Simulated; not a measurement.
# K2Cl6, a composed functional: a self-consistent calculation at fixed positions

Program: an electronic-structure code (development build), plane waves with its own PAW datasets. The cell is a known structure type with other elements put in, then strained and with its atoms displaced. It was generated, and needn't be a real material.

## Input

Lengths are in Å, energies in eV and positions fractional. Keys for the starting density, mixing and convergence are left out.

```yaml
crystal:
  lattice:
    - [3.630626, 6.318811, 0.268233]
    - [-4.220993, 6.65966, 0.183723]
    - [0.047961, 0.148085, 4.367521]
  atoms:
    - { symbol: K, position: [0.347313, 0.324943, 0.22821] }
    - { symbol: K, position: [0.669552, 0.656724, 0.761631] }
    - { symbol: Cl, position: [0.384537, 0.927016, 0.22742] }
    - { symbol: Cl, position: [0.091211, 0.300005, 0.764993] }
    - { symbol: Cl, position: [0.70514, 0.384631, 0.241715] }
    - { symbol: Cl, position: [0.613752, 0.081317, 0.752186] }
    - { symbol: Cl, position: [0.908538, 0.69986, 0.248411] }
    - { symbol: Cl, position: [0.311858, 0.613651, 0.753181] }
kpoints:
  mp_grid: { grid: [3, 3, 4], shift: [0.0, 0.0, 0.5] }
magnetization:
  spin_polarized: false
scf:
  occupations: { method: fermi_dirac, width: 0.013 }
  lower_state_search: "off"
hamiltonian:
  pseudopotentials: { kind: paw }
  xc: { exchange: r2scan, correlation: pbesol }
basis:
  ecutwfc: 500
```

## Result

- Free energy: -9614.7099 eV per cell, -1201.8387 eV per atom (its zero depends on the PAW datasets)
- Energy extrapolated to zero smearing: -9614.7033 eV per cell
- Valence electrons: 60
- k-points at the start of the run: 18
- Spin: not polarised

Electrons near each atom are the smooth valence density's integral over a sphere (radii in Å: K 1.40, Cl 1.28). The spheres may overlap, only waves up to 11 Å⁻¹ are summed, and the values aren't ionic charges.

| Atom | Electrons |
|---|---|
| K 1 | 7.92 |
| K 2 | 7.93 |
| Cl 3 | 5.98 |
| Cl 4 | 6.01 |
| Cl 5 | 6.02 |
| Cl 6 | 6.00 |
| Cl 7 | 6.02 |
| Cl 8 | 6.02 |

Long-wave Fourier components of the smooth valence density, as its integral over the cell times exp(-iG·r), in electrons:

| h k l | d, Å | Re | Im |
|---|---|---|---|
| 0 1 0 | 6.977 | -10.0 | -0.78 |
| 1 1 0 | 6.458 | -10.3 | -0.45 |
| 1 0 0 | 6.442 | -10.9 | 0.60 |
| 0 0 1 | 4.359 | 3.05 | 0.09 |
| 1 2 0 | 3.924 | 1.02 | 1.11 |
| 1 -1 0 | 3.913 | 2.23 | -1.45 |
| 1 1 1 | 3.736 | 2.59 | -0.06 |
| 0 1 1 | 3.721 | -3.95 | -1.28 |
| 1 0 1 | 3.709 | -3.60 | -0.74 |
| 0 1 -1 | 3.673 | 3.13 | 0.15 |
| 2 1 0 | 3.637 | 1.60 | -0.70 |
| 1 0 -1 | 3.518 | 1.71 | -0.69 |
| 1 1 -1 | 3.501 | -4.27 | -0.87 |
| 0 2 0 | 3.489 | -6.49 | -0.92 |

This state isn't known to be the ground state.
